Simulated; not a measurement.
# I2Ca2Mo2, a composed functional: a self-consistent calculation at fixed positions

Program: an electronic-structure code (development build), plane waves with its own PAW datasets. The cell is a known structure type with other elements put in, at an estimated volume. It was generated, and needn't be a real material.

## Input

Lengths are in Å, energies in eV and positions fractional. Keys for the starting density, mixing and convergence are left out.

```yaml
crystal:
  lattice:
    - [4.6641535, 0.0, 0.0]
    - [0.0, 4.6641535, 0.0]
    - [0.0, 0.0, 7.66677561]
  atoms:
    - { symbol: I, position: [0.25, 0.25, 0.6578] }
    - { symbol: I, position: [0.75, 0.75, 0.3422] }
    - { symbol: Ca, position: [0.25, 0.25, 0.1767] }
    - { symbol: Ca, position: [0.75, 0.75, 0.8233] }
    - { symbol: Mo, position: [0.75, 0.25, 0.0], spin: 1.4 }
    - { symbol: Mo, position: [0.25, 0.75, 0.0], spin: 1.4 }
  symmetry: { detect: false, time_reversal: true }
kpoints:
  mp_grid: { grid: [2, 2, 1], shift: [0, 0, 0] }
magnetization:
  spin_polarized: true
scf:
  occupations: { method: fermi_dirac }
hamiltonian:
  pseudopotentials: { kind: paw }
  xc:
    exchange: hjs_pbesol
    correlation: pbesol
    exx: { coeff: 0.152, omega: 0.255 }
basis:
  ecutwfc: 420
```

## Result

The hybrid ran on the mesh above. Its free energy and density were then corrected to a 4×4×3 mesh, by adding the change that a PBEsol run showed between the two meshes.

- Free energy: -28304.2024 eV per cell, -4717.3671 eV per atom (its zero depends on the PAW datasets)
- Valence electrons: 82
- k-points at the start of the run: 4
- Spin: collinear
- Total spin moment of the cell: about 0.0 μB

Electrons near each atom are the smooth valence density's integral over a sphere (radii in Å: I 1.40, Ca 1.40, Mo 1.40). The spheres may overlap, only waves up to 11 Å⁻¹ are summed, and the values aren't ionic charges. The spin moments are the program's own, from other spheres that don't overlap.

| Atom | Electrons | Spin moment, μB |
|---|---|---|
| I 1 | 15.07 | 0.00 |
| I 2 | 15.07 | 0.00 |
| Ca 3 | 8.79 | 0.00 |
| Ca 4 | 8.79 | 0.00 |
| Mo 5 | 12.59 | -2.55 |
| Mo 6 | 12.59 | 2.55 |

Long-wave Fourier components of the smooth valence density, as its integral over the cell times exp(-iG·r), in electrons:

| h k l | d, Å | Re | Im |
|---|---|---|---|
| 0 0 1 | 7.667 | 16.3 | 0.00 |
| 0 1 1 | 3.985 | 8.51 | 0.00 |
| 0 1 -1 | 3.985 | -8.51 | 0.00 |
| 1 0 1 | 3.985 | 8.51 | 0.00 |
| 1 0 -1 | 3.985 | -8.51 | 0.00 |
| 0 0 2 | 3.833 | 1.73 | 0.00 |
| 1 1 0 | 3.298 | -17.0 | 0.00 |
| 1 -1 0 | 3.298 | 17.0 | 0.00 |
| 1 1 1 | 3.030 | 21.6 | 0.00 |
| 1 1 -1 | 3.030 | 21.6 | 0.00 |
| 1 -1 1 | 3.030 | -21.6 | 0.00 |
| 1 -1 -1 | 3.030 | -21.6 | 0.00 |
| 0 1 2 | 2.962 | -27.3 | 0.00 |
| 0 1 -2 | 2.962 | 27.3 | 0.00 |

This state isn't known to be the ground state.
